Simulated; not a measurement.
# MoKGd2F6, r2SCAN +U: a self-consistent calculation at fixed positions

Program: an electronic-structure code (development build), plane waves with its own PAW datasets. The cell is a known structure type with other elements put in, at an estimated volume. It was generated, and needn't be a real material.

## Input

Lengths are in Å, energies in eV and positions fractional. Keys for the starting density, mixing and convergence are left out.

```yaml
crystal:
  lattice:
    - [0.0, 4.28086929, 4.28086929]
    - [4.28086929, 0.0, 4.28086929]
    - [4.28086929, 4.28086929, 0.0]
  atoms:
    - { symbol: Mo, position: [0.0, 0.0, 0.0] }
    - { symbol: K, position: [0.5, 0.5, 0.5] }
    - { symbol: Gd, position: [0.25, 0.25, 0.25] }
    - { symbol: Gd, position: [0.75, 0.75, 0.75] }
    - { symbol: F, position: [0.773, 0.227, 0.227] }
    - { symbol: F, position: [0.227, 0.773, 0.227] }
    - { symbol: F, position: [0.227, 0.773, 0.773] }
    - { symbol: F, position: [0.773, 0.227, 0.773] }
    - { symbol: F, position: [0.227, 0.227, 0.773] }
    - { symbol: F, position: [0.773, 0.773, 0.227] }
kpoints:
  mp_grid: { grid: [4, 4, 4], shift: [0.0, 0.0, 0.0] }
magnetization:
  spin_polarized: true
scf:
  occupations: { method: fermi_dirac, width: 0.0232 }
hamiltonian:
  pseudopotentials: { kind: paw }
  xc: r2scan
  hubbard:
    projectors: all-electron-ortho-atomic
    sites:
      - { species: Gd, l: f, u_eff: 6.59 }
      - { species: Mo, l: d, u_eff: 3.68 }
basis:
  ecutwfc: 500
```

## Result

- Free energy: -30061.9767 eV per cell, -3006.1977 eV per atom (its zero depends on the PAW datasets)
- Energy extrapolated to zero smearing: -30061.9751 eV per cell
- Valence electrons: 101
- k-points at the start of the run: 36 (the crystal's symmetry wasn't imposed)
- Spin: collinear
- Total spin moment of the cell: about -14.5 μB

Electrons near each atom are the smooth valence density's integral over a sphere (radii in Å: Mo 1.40, K 1.40, Gd 1.40, F 0.96). The spheres may overlap, only waves up to 11 Å⁻¹ are summed, and the values aren't ionic charges. The spin moments are the program's own, from other spheres that don't overlap.

| Atom | Electrons | Spin moment, μB |
|---|---|---|
| Mo 1 | 13.54 | 1.53 |
| K 2 | 8.10 | -0.01 |
| Gd 3 | 15.64 | -7.79 |
| Gd 4 | 15.64 | -7.79 |
| F 5 | 6.80 | 0.01 |
| F 6 | 6.80 | 0.01 |
| F 7 | 6.80 | 0.01 |
| F 8 | 6.80 | 0.01 |
| F 9 | 6.80 | 0.01 |
| F 10 | 6.80 | 0.01 |

Long-wave Fourier components of the smooth valence density, as its integral over the cell times exp(-iG·r), in electrons:

| h k l | d, Å | Re | Im |
|---|---|---|---|
| 0 0 1 | 4.943 | 9.34 | 0.00 |
| 0 1 0 | 4.943 | 9.34 | 0.00 |
| 1 0 0 | 4.943 | 9.34 | 0.00 |
| 1 1 1 | 4.943 | 9.34 | 0.00 |
| 0 1 1 | 4.281 | 3.16 | 0.00 |
| 1 0 1 | 4.281 | 3.16 | 0.00 |
| 1 1 0 | 4.281 | 3.16 | 0.00 |
| 0 1 -1 | 3.027 | 23.6 | 0.00 |
| 1 0 -1 | 3.027 | 23.6 | 0.00 |
| 1 1 2 | 3.027 | 23.6 | 0.00 |
| 1 -1 0 | 3.027 | 23.6 | 0.00 |
| 1 2 1 | 3.027 | 23.6 | 0.00 |
| 2 1 1 | 3.027 | 23.6 | 0.00 |
| 0 1 2 | 2.582 | 0.84 | 0.00 |

This state isn't known to be the ground state.
